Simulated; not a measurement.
# ZrBi, r2SCAN: a self-consistent calculation at fixed positions

Program: an electronic-structure code (development build), plane waves with its own PAW datasets. The cell is a known structure type with other elements put in, then strained and with its atoms displaced. It was generated, and needn't be a real material.

## Input

Lengths are in Å, energies in eV and positions fractional. Keys for the starting density, mixing and convergence are left out.

```yaml
crystal:
  lattice:
    - [-0.006398, 2.895308, 2.935394]
    - [3.075065, -0.054373, 2.983368]
    - [2.921019, 2.789237, 0.099673]
  atoms:
    - { symbol: Zr, position: [0.982234, 0.023056, 0.004657] }
    - { symbol: Bi, position: [0.455359, 0.484971, 0.495759] }
kpoints:
  mp_grid: { grid: [5, 5, 6], shift: [0.5, 0.0, 0.0] }
magnetization:
  spin_polarized: false
scf:
  occupations: { method: fermi_dirac }
  lower_state_search: "off"
hamiltonian:
  pseudopotentials: { kind: paw }
  xc: r2scan
basis:
  ecutwfc: 500
```

## Result

- Free energy: -16606.2609 eV per cell, -8303.1305 eV per atom (its zero depends on the PAW datasets)
- Energy extrapolated to zero smearing: -16606.2389 eV per cell
- Valence electrons: 27
- k-points at the start of the run: 76
- Spin: not polarised

Electrons near each atom are the smooth valence density's integral over a sphere (radii in Å: Zr 1.40, Bi 1.40). The spheres may overlap, only waves up to 11 Å⁻¹ are summed, and the values aren't ionic charges.

| Atom | Electrons |
|---|---|
| Zr 1 | 10.06 |
| Bi 2 | 13.25 |

Long-wave Fourier components of the smooth valence density, as its integral over the cell times exp(-iG·r), in electrons:

| h k l | d, Å | Re | Im |
|---|---|---|---|
| 0 1 0 | 3.472 | -2.35 | -1.88 |
| 1 0 0 | 3.402 | -1.98 | -1.76 |
| 1 1 1 | 3.390 | -1.58 | -3.97 |
| 0 0 1 | 3.240 | -2.21 | -0.42 |
| 0 1 1 | 2.995 | 13.6 | -0.08 |
| 1 1 0 | 2.906 | 12.7 | 2.57 |
| 1 0 1 | 2.866 | 12.7 | 2.71 |
| 1 2 1 | 2.141 | 7.85 | 1.61 |
| 1 -1 0 | 2.130 | 8.23 | 1.81 |
| 2 1 1 | 2.061 | 6.87 | 3.06 |
| 1 0 -1 | 2.035 | 7.57 | 1.59 |
| 0 1 -1 | 2.021 | 7.57 | -0.07 |
| 1 1 2 | 2.016 | 7.21 | 1.54 |
| 0 2 1 | 1.845 | -0.99 | -1.62 |

This state isn't known to be the ground state.
